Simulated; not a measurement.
# Mn2Cl4, a composed functional: a self-consistent calculation at fixed positions

Program: an electronic-structure code (development build), plane waves with its own PAW datasets. The cell is a known structure type with other elements put in, then strained and with its atoms displaced. It was generated, and needn't be a real material.

## Input

Lengths are in Å, energies in eV and positions fractional. Keys for the starting density, mixing and convergence are left out.

```yaml
crystal:
  lattice:
    - [6.177894, -0.004568, 0.13971]
    - [-0.004568, 6.030959, -0.053963]
    - [0.094903, -0.036656, 4.195563]
  atoms:
    - { symbol: Mn, position: [0.98434, 0.006035, 0.05122], spin: 4.5 }
    - { symbol: Mn, position: [0.475097, 0.496501, 0.505219], spin: -4.5 }
    - { symbol: Cl, position: [0.287292, 0.271441, 0.006684], spin: 0.0 }
    - { symbol: Cl, position: [0.196968, 0.792181, 0.481361], spin: 0.0 }
    - { symbol: Cl, position: [0.671499, 0.682135, 0.966142], spin: 0.0 }
    - { symbol: Cl, position: [0.828391, 0.1715, 0.502479], spin: 0.0 }
kpoints:
  mp_grid: { grid: [2, 2, 3], shift: [0, 0, 0] }
magnetization:
  spin_polarized: true
scf:
  occupations: { method: fermi_dirac }
hamiltonian:
  pseudopotentials: { kind: paw }
  xc:
    exchange: hjs_pbesol
    correlation: pbesol
    exx: { coeff: 0.314, omega: 0.28 }
basis:
  ecutwfc: 420
```

## Result

The hybrid ran on the mesh above. Its free energy and density were then corrected to a 3×3×4 mesh, by adding the change that a PBEsol run showed between the two meshes.

- Free energy: -12040.2068 eV per cell, -2006.7011 eV per atom (its zero depends on the PAW datasets)
- Valence electrons: 58
- k-points at the start of the run: 8
- Spin: collinear
- Total spin moment of the cell: about 0.0 μB

Electrons near each atom are the smooth valence density's integral over a sphere (radii in Å: Mn 1.40, Cl 1.28). The spheres may overlap, only waves up to 11 Å⁻¹ are summed, and the values aren't ionic charges. The spin moments are the program's own, from other spheres that don't overlap.

| Atom | Electrons | Spin moment, μB |
|---|---|---|
| Mn 1 | 13.75 | 4.37 |
| Mn 2 | 13.55 | -4.53 |
| Cl 3 | 6.24 | 0.00 |
| Cl 4 | 6.24 | 0.00 |
| Cl 5 | 6.22 | -0.02 |
| Cl 6 | 6.27 | 0.03 |

Long-wave Fourier components of the smooth valence density, as the integral over the cell of the density times exp(-iG·r), in electrons:

| h k l | d, Å | Re | Im |
|---|---|---|---|
| 1 0 0 | 6.173 | 0.69 | -1.74 |
| 0 1 0 | 6.030 | 1.13 | -0.72 |
| 1 -1 0 | 4.316 | 26.8 | 4.51 |
| 1 1 0 | 4.312 | 26.0 | 0.94 |
| 0 0 1 | 4.192 | -0.68 | -3.07 |
| 1 0 1 | 3.543 | 13.9 | -1.89 |
| 0 1 -1 | 3.471 | 16.6 | 3.38 |
| 0 1 1 | 3.414 | 15.4 | -5.23 |
| 1 0 -1 | 3.397 | 15.9 | 6.83 |
| 2 0 0 | 3.087 | 10.0 | 4.66 |
| 1 -1 1 | 3.076 | 11.8 | -3.19 |
| 1 1 1 | 3.034 | -12.1 | -6.68 |
| 0 2 0 | 3.015 | 9.91 | -3.31 |
| 1 1 -1 | 2.978 | -13.4 | 0.66 |

This state isn't known to be the ground state. The atoms' spin moments are those before the correction to the finer mesh.
